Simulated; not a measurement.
# Ge2N2Br2, PBEsol: a self-consistent calculation at fixed positions

Program: an electronic-structure code (development build), plane waves with its own PAW datasets. The cell is a known structure type with other elements put in, at an estimated volume, with no exact symmetry. It was generated, and needn't be a real material.

## Input

Lengths are in Å, energies in eV and positions fractional. Keys for the starting density, mixing and convergence are left out.

```yaml
crystal:
  lattice:
    - [4.07003488, 0.2457469, -0.01345991]
    - [0.21380464, 3.43141858, 0.05892649]
    - [-0.0284539, 0.14317728, 8.57261229]
  atoms:
    - { symbol: Ge, position: [0.027984, 0.421895, 0.114785] }
    - { symbol: Ge, position: [0.466828, 0.061677, 0.9164] }
    - { symbol: "N", position: [0.023177, 0.02624, 0.940551] }
    - { symbol: "N", position: [0.479769, 0.497757, 0.015552] }
    - { symbol: Br, position: [0.086257, 0.064564, 0.328521] }
    - { symbol: Br, position: [0.496545, 0.495054, 0.688509] }
kpoints:
  mp_grid: { grid: [5, 5, 2], shift: [0.0, 0.0, 0.0] }
magnetization:
  spin_polarized: false
scf:
  occupations: { method: gaussian, width: 0.0693 }
  lower_state_search: "off"
hamiltonian:
  pseudopotentials: { kind: paw }
  xc: pbesol
basis:
  ecutwfc: 420
```

## Result

- Free energy: -14734.4761 eV per cell, -2455.7460 eV per atom (its zero depends on the PAW datasets)
- Energy extrapolated to zero smearing: -14734.4751 eV per cell
- Valence electrons: 52
- k-points at the start of the run: 26
- Spin: not polarised

Electrons near each atom are the smooth valence density's integral over a sphere (radii in Å: Ge 1.40, N 1.02, Br 1.40). The spheres may overlap, only waves up to 11 Å⁻¹ are summed, and the values aren't ionic charges.

| Atom | Electrons |
|---|---|
| Ge 1 | 13.21 |
| Ge 2 | 13.91 |
| N 3 | 4.80 |
| N 4 | 4.93 |
| Br 5 | 6.18 |
| Br 6 | 6.08 |

Long-wave Fourier components of the smooth valence density, as its integral over the cell times exp(-iG·r), in electrons:

| h k l | d, Å | Re | Im |
|---|---|---|---|
| 0 0 1 | 8.569 | 25.1 | -0.40 |
| 0 0 2 | 4.284 | 8.39 | 1.14 |
| 1 0 0 | 4.047 | -0.49 | -7.56 |
| 1 0 -1 | 3.673 | 0.23 | 13.2 |
| 1 0 1 | 3.645 | -3.00 | -19.9 |
| 0 1 0 | 3.411 | -0.01 | -10.9 |
| 0 1 1 | 3.207 | -1.10 | -0.25 |
| 0 1 -1 | 3.132 | 2.89 | -13.0 |
| 1 0 -2 | 2.956 | -4.97 | 9.43 |
| 1 0 2 | 2.928 | -2.17 | -11.7 |
| 0 0 3 | 2.856 | 4.30 | 2.76 |
| 1 1 0 | 2.781 | -7.57 | -3.58 |
| 0 1 2 | 2.715 | 2.58 | 19.1 |
| 1 1 1 | 2.662 | -13.5 | 2.49 |

This state isn't known to be the ground state.
